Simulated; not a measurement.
# ZnP2K4, PBEsol: a self-consistent calculation at fixed positions

Program: an electronic-structure code (development build), plane waves with its own PAW datasets. The cell matches entry 7222947 of the Crystallography Open Database, at 1.046 times its volume per atom.

## Input

Lengths are in Å, energies in eV and positions fractional. Keys for the starting density, mixing and convergence are left out.

```yaml
crystal:
  lattice:
    - [2.87517973, 1.65998989, 8.83298462]
    - [-2.87517973, 1.65998989, 8.83298462]
    - [0.0, -3.31996962, 8.83298462]
  atoms:
    - { symbol: Zn, position: [0.0, 0.0, 0.0] }
    - { symbol: P, position: [0.0845, 0.0845, 0.0845] }
    - { symbol: P, position: [0.9155, 0.9155, 0.9155] }
    - { symbol: K, position: [0.3894, 0.3894, 0.3894] }
    - { symbol: K, position: [0.6106, 0.6106, 0.6106] }
    - { symbol: K, position: [0.2086, 0.2086, 0.2086] }
    - { symbol: K, position: [0.7914, 0.7914, 0.7914] }
kpoints:
  mp_grid: { grid: [4, 4, 4], shift: [0.5, 0.5, 0.5] }
magnetization:
  spin_polarized: false
scf:
  occupations: { method: fermi_dirac, width: 0.0189 }
  lower_state_search: "off"
hamiltonian:
  pseudopotentials: { kind: paw }
  xc: pbesol
basis:
  ecutwfc: 420
```

## Result

- Free energy: -10827.6788 eV per cell, -1546.8113 eV per atom (its zero depends on the PAW datasets)
- Energy extrapolated to zero smearing: -10827.6788 eV per cell
- Valence electrons: 58
- k-points at the start of the run: 10
- Spin: not polarised

Electrons near each atom are the smooth valence density's integral over a sphere (radii in Å: Zn 1.40, P 1.39, K 1.40). The spheres may overlap, only waves up to 11 Å⁻¹ are summed, and the values aren't ionic charges.

| Atom | Electrons |
|---|---|
| Zn 1 | 11.41 |
| P 2 | 4.35 |
| P 3 | 4.35 |
| K 4 | 7.84 |
| K 5 | 7.84 |
| K 6 | 7.82 |
| K 7 | 7.82 |

Long-wave Fourier components of the smooth valence density, as its integral over the cell times exp(-iG·r), in electrons:

| h k l | d, Å | Re | Im |
|---|---|---|---|
| 1 1 1 | 8.833 | 7.74 | 0.00 |
| 0 0 1 | 4.894 | 9.67 | 0.00 |
| 0 1 0 | 4.894 | 9.67 | 0.00 |
| 1 0 0 | 4.894 | 9.67 | 0.00 |
| 1 1 0 | 4.662 | 4.29 | 0.00 |
| 0 1 1 | 4.662 | 4.29 | 0.00 |
| 1 0 1 | 4.662 | 4.29 | 0.00 |
| 2 2 2 | 4.417 | -3.98 | 0.00 |
| 1 2 1 | 3.981 | 1.09 | 0.00 |
| 2 1 1 | 3.981 | 1.09 | 0.00 |
| 1 1 2 | 3.981 | 1.09 | 0.00 |
| 2 2 1 | 3.629 | 27.0 | 0.00 |
| 1 2 2 | 3.629 | 27.0 | 0.00 |
| 2 1 2 | 3.629 | 27.0 | 0.00 |

This state isn't known to be the ground state.
